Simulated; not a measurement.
# CaVO3, PBE +U with spin-orbit coupling: a self-consistent calculation at fixed positions

Program: an electronic-structure code (development build), plane waves with its own PAW datasets. The cell is a known structure type with other elements put in, at an estimated volume. It was generated, and needn't be a real material.

## Input

Lengths are in Å, energies in eV and positions fractional. Keys for the starting density, mixing and convergence are left out.

```yaml
crystal:
  lattice:
    - [3.825055, 0.0, 0.0]
    - [0.0, 3.825055, 0.0]
    - [0.0, 0.0, 3.825055]
  atoms:
    - { symbol: Ca, position: [0.0, 0.0, 0.0] }
    - { symbol: V, position: [0.5, 0.5, 0.5], spin: 2, spin_axis: [1.0, 0.0, 0.0] }
    - { symbol: O, position: [0.0, 0.5, 0.5] }
    - { symbol: O, position: [0.5, 0.0, 0.5] }
    - { symbol: O, position: [0.5, 0.5, 0.0] }
kpoints:
  mp_grid: { grid: [5, 5, 5], shift: [0.0, 0.0, 0.0] }
magnetization:
  noncollinear: true
  spin_orbit: true
scf:
  occupations: { method: fermi_dirac, width: 0.0615 }
hamiltonian:
  pseudopotentials: { kind: paw_fr }
  xc: pbe
  hubbard:
    projectors: all-electron-ortho-atomic
    sites: [{ species: V, l: d, u_eff: 1.05 }]
basis:
  ecutwfc: 420
```

## Result

- Free energy: -6436.7078 eV per cell, -1287.3416 eV per atom (its zero depends on the PAW datasets)
- Energy extrapolated to zero smearing: -6436.7006 eV per cell
- Valence electrons: 41
- k-points at the start of the run: 18
- Spin: spinor wavefunctions
- Total spin moment of the cell: about (1.0, 0.0, 0.0) μB

Electrons near each atom are the smooth valence density's integral over a sphere (radii in Å: Ca 1.40, V 1.40, O 0.95). The spheres may overlap, only waves up to 11 Å⁻¹ are summed, and the values aren't ionic charges. The spin moments are the program's own, under a smooth weight round each atom that overlaps its neighbours', so an atom can show some of a neighbour's spin and they needn't add up to the total.

| Atom | Electrons | Spin moment (x, y, z), μB |
|---|---|---|
| Ca 1 | 8.36 | 0.01, 0.00, 0.00 |
| V 2 | 13.56 | 0.90, 0.00, 0.00 |
| O 3 | 5.73 | 0.10, 0.00, 0.00 |
| O 4 | 5.73 | 0.10, 0.00, 0.00 |
| O 5 | 5.73 | 0.10, 0.00, 0.00 |

Eigenvalues of the Hubbard occupation matrices (spin and orbital together):

- V 2 3d: 0.18 0.18 0.18 0.30 0.30 0.32 0.32 0.52 0.52 0.53

Long-wave Fourier components of the smooth valence density, as the integral over the cell of the density times exp(-iG·r), in electrons:

| h k l | d, Å | Re | Im |
|---|---|---|---|
| 0 0 1 | 3.825 | -7.90 | 0.00 |
| 0 1 0 | 3.825 | -7.90 | 0.00 |
| 1 0 0 | 3.825 | -7.90 | 0.00 |
| 0 1 1 | 2.705 | 8.47 | 0.00 |
| 0 1 -1 | 2.705 | 8.47 | 0.00 |
| 1 0 1 | 2.705 | 8.47 | 0.00 |
| 1 0 -1 | 2.705 | 8.47 | 0.00 |
| 1 1 0 | 2.705 | 8.47 | 0.00 |
| 1 -1 0 | 2.705 | 8.47 | 0.00 |
| 1 1 1 | 2.208 | 8.14 | 0.00 |
| 1 1 -1 | 2.208 | 8.14 | 0.00 |
| 1 -1 1 | 2.208 | 8.14 | 0.00 |
| 1 -1 -1 | 2.208 | 8.14 | 0.00 |
| 0 0 2 | 1.913 | 17.2 | 0.00 |

This state isn't known to be the ground state.
